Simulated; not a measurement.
# BaLi2Si2, PBE with spin-orbit coupling: a self-consistent calculation at fixed positions

Program: an electronic-structure code (development build), plane waves with its own PAW datasets. The cell is a known structure type with other elements put in, at an estimated volume. It was generated, and needn't be a real material.

## Input

Lengths are in Å, energies in eV and positions fractional. Keys for the starting density, mixing and convergence are left out.

```yaml
crystal:
  lattice:
    - [0.0, 4.128957, 0.0]
    - [4.128957, 0.0, 0.0]
    - [2.064479, 2.064479, -5.074492]
  atoms:
    - { symbol: Ba, position: [0.0, 0.0, 0.0] }
    - { symbol: Li, position: [0.75, 0.25, 0.5] }
    - { symbol: Li, position: [0.25, 0.75, 0.5] }
    - { symbol: Si, position: [0.375, 0.375, 0.25] }
    - { symbol: Si, position: [0.625, 0.625, 0.75] }
kpoints:
  mp_grid: { grid: [5, 5, 4], shift: [0.0, 0.0, 0.5] }
magnetization:
  noncollinear: true
  spin_orbit: true
scf:
  occupations: { method: fermi_dirac }
hamiltonian:
  pseudopotentials: { kind: paw_fr }
  xc: pbe
basis:
  ecutwfc: 420
```

## Result

- Free energy: -7635.3451 eV per cell, -1527.0690 eV per atom (its zero depends on the PAW datasets)
- Energy extrapolated to zero smearing: -7635.2941 eV per cell
- Valence electrons: 24
- k-points at the start of the run: 30
- Spin: spinor wavefunctions, with every site's spin moment under 0.01 μB

Electrons near each atom are the smooth valence density's integral over a sphere (radii in Å: Ba 1.40, Li 1.40, Si 1.40). The spheres may overlap, only waves up to 11 Å⁻¹ are summed, and the values aren't ionic charges.

| Atom | Electrons |
|---|---|
| Ba 1 | 7.54 |
| Li 2 | 3.26 |
| Li 3 | 3.26 |
| Si 4 | 3.32 |
| Si 5 | 3.32 |

Long-wave Fourier components of the smooth valence density, as its integral over the cell times exp(-iG·r), in electrons:

| h k l | d, Å | Re | Im |
|---|---|---|---|
| 0 0 1 | 5.074 | 1.72 | 0.00 |
| 1 0 1 | 3.825 | 2.33 | 0.00 |
| 0 1 0 | 3.825 | 2.33 | 0.00 |
| 0 1 1 | 3.825 | 2.33 | 0.00 |
| 1 0 0 | 3.825 | 2.33 | 0.00 |
| 1 1 1 | 2.920 | 1.44 | 0.00 |
| 1 -1 0 | 2.920 | 1.45 | 0.00 |
| 0 1 2 | 2.617 | 3.53 | 0.00 |
| 0 1 -1 | 2.617 | 3.53 | 0.00 |
| 1 0 2 | 2.617 | 3.53 | 0.00 |
| 1 0 -1 | 2.617 | 3.53 | 0.00 |
| 0 0 2 | 2.537 | 4.65 | 0.00 |
| 1 1 0 | 2.531 | 5.80 | 0.00 |
| 1 1 2 | 2.531 | 5.80 | 0.00 |

This state isn't known to be the ground state.
